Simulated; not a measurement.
# K2F7Br2, PBE: a self-consistent calculation at fixed positions

Program: an electronic-structure code (development build), plane waves with its own PAW datasets. The cell is a crystal's, with a point defect. It was generated, and needn't be a real material.

## Input

Lengths are in Å, energies in eV and positions fractional. Keys for the starting density, mixing and convergence are left out.

```yaml
crystal:
  lattice:
    - [0.022683, 6.139848, -0.107543]
    - [6.151208, 0.022683, -0.062547]
    - [3.143208, 3.178002, -5.673013]
  atoms:
    - { symbol: K, position: [0.252066, 0.231005, 0.493449] }
    - { symbol: K, position: [0.755244, 0.748611, 0.509385] }
    - { symbol: F, position: [0.759347, 0.257429, 0.751474] }
    - { symbol: F, position: [0.252335, 0.4541, 0.770072] }
    - { symbol: F, position: [0.939495, 0.787894, 0.775942] }
    - { symbol: F, position: [0.722314, 0.526957, 0.237735] }
    - { symbol: F, position: [0.223135, 0.746737, 0.241459] }
    - { symbol: F, position: [0.014887, 0.234333, 0.24669] }
    - { symbol: F, position: [0.551062, 0.044684, 0.226728] }
    - { symbol: Br, position: [0.504006, 0.980148, 0.994421] }
    - { symbol: Br, position: [0.000608, 0.471116, 0.992523] }
kpoints:
  mp_grid: { grid: [4, 4, 3], shift: [0.0, 0.5, 0.5] }
magnetization:
  spin_polarized: false
scf:
  occupations: { method: fermi_dirac }
  lower_state_search: "off"
hamiltonian:
  pseudopotentials: { kind: paw }
  xc: pbe
basis:
  ecutwfc: 420
```

## Result

- Free energy: -14296.8585 eV per cell, -1299.7144 eV per atom (its zero depends on the PAW datasets)
- Energy extrapolated to zero smearing: -14296.7902 eV per cell
- Valence electrons: 81
- k-points at the start of the run: 24
- Spin: not polarised

Electrons near each atom are the smooth valence density's integral over a sphere (radii in Å: K 1.40, F 0.96, Br 1.40). The spheres may overlap, only waves up to 11 Å⁻¹ are summed, and the values aren't ionic charges.

| Atom | Electrons |
|---|---|
| K 1 | 7.83 |
| K 2 | 7.82 |
| F 3 | 6.73 |
| F 4 | 6.79 |
| F 5 | 6.65 |
| F 6 | 6.67 |
| F 7 | 6.74 |
| F 8 | 6.71 |
| F 9 | 6.65 |
| Br 10 | 6.78 |
| Br 11 | 7.13 |

Long-wave Fourier components of the smooth valence density, as its integral over the cell times exp(-iG·r), in electrons:

| h k l | d, Å | Re | Im |
|---|---|---|---|
| 0 0 1 | 5.585 | -0.30 | -6.18 |
| 1 0 1 | 5.459 | -1.87 | 6.39 |
| 0 1 1 | 5.434 | 0.02 | -4.80 |
| 0 1 0 | 5.342 | -3.65 | -2.83 |
| 1 0 0 | 5.301 | 6.60 | 4.15 |
| 1 1 1 | 4.359 | -15.4 | 3.30 |
| 1 -1 0 | 4.329 | -5.31 | 0.54 |
| 1 1 2 | 3.503 | -25.7 | -4.57 |
| 1 -1 1 | 3.439 | -19.2 | 9.13 |
| 1 -1 -1 | 3.405 | -16.5 | -5.87 |
| 1 1 0 | 3.373 | -13.1 | 2.17 |
| 1 0 2 | 3.233 | -3.15 | -0.44 |
| 0 1 2 | 3.214 | 4.64 | 0.86 |
| 0 1 -1 | 3.157 | -1.16 | 5.05 |

This state isn't known to be the ground state.
